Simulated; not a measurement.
# Ni3S3, PBE: a self-consistent calculation at fixed positions

Program: an electronic-structure code (development build), plane waves with its own PAW datasets. The cell is strained, with displaced atoms. It was generated, and needn't be a real material.

## Input

Lengths are in Å, energies in eV and positions fractional. Keys for the starting density, mixing and convergence are left out.

```yaml
crystal:
  lattice:
    - [4.966046, 2.860841, 1.07836]
    - [-4.969583, 2.862121, 1.091179]
    - [-0.00066, -5.720485, 1.078245]
  atoms:
    - { symbol: Ni, position: [0.957591, 0.212369, 0.959436] }
    - { symbol: Ni, position: [0.99297, 0.953338, 0.233885] }
    - { symbol: Ni, position: [0.275282, 0.99627, 0.026573] }
    - { symbol: S, position: [0.744618, 0.414841, 0.771852] }
    - { symbol: S, position: [0.761296, 0.75544, 0.423782] }
    - { symbol: S, position: [0.467164, 0.812942, 0.793144] }
kpoints:
  mp_grid: { grid: [6, 6, 6], shift: [0.5, 0.0, 0.0] }
magnetization:
  spin_polarized: false
scf:
  occupations: { method: fermi_dirac }
  lower_state_search: "off"
hamiltonian:
  pseudopotentials: { kind: paw }
  xc: pbe
basis:
  ecutwfc: 420
```

## Result

- Free energy: -20226.5967 eV per cell, -3371.0994 eV per atom (its zero depends on the PAW datasets)
- Energy extrapolated to zero smearing: -20226.5263 eV per cell
- Valence electrons: 72
- k-points at the start of the run: 108
- Spin: not polarised

Electrons near each atom are the smooth valence density's integral over a sphere (radii in Å: Ni 1.38, S 1.32). The spheres may overlap, only waves up to 11 Å⁻¹ are summed, and the values aren't ionic charges.

| Atom | Electrons |
|---|---|
| Ni 1 | 18.06 |
| Ni 2 | 18.03 |
| Ni 3 | 17.72 |
| S 4 | 5.60 |
| S 5 | 5.37 |
| S 6 | 5.49 |

Long-wave Fourier components of the smooth valence density, as its integral over the cell times exp(-iG·r), in electrons:

| h k l | d, Å | Re | Im |
|---|---|---|---|
| 1 -1 0 | 4.968 | 11.9 | -4.09 |
| 0 1 -1 | 4.959 | 11.9 | 1.79 |
| 1 0 -1 | 4.957 | 17.1 | 1.06 |
| 0 1 0 | 3.041 | 28.8 | -5.20 |
| 1 0 0 | 3.037 | 22.2 | -4.49 |
| 0 0 1 | 3.036 | 26.8 | -8.43 |
| 1 -2 1 | 2.867 | -27.3 | -18.9 |
| 2 -1 -1 | 2.866 | -12.7 | 21.9 |
| 1 1 -2 | 2.861 | -14.2 | -22.2 |
| 1 -1 -1 | 2.593 | 4.83 | 14.5 |
| 1 1 -1 | 2.591 | -1.14 | -15.0 |
| 1 -1 1 | 2.588 | -11.6 | -14.8 |
| 2 -2 0 | 2.484 | -12.8 | -2.58 |
| 0 2 -2 | 2.479 | -11.8 | -0.24 |

This state isn't known to be the ground state.
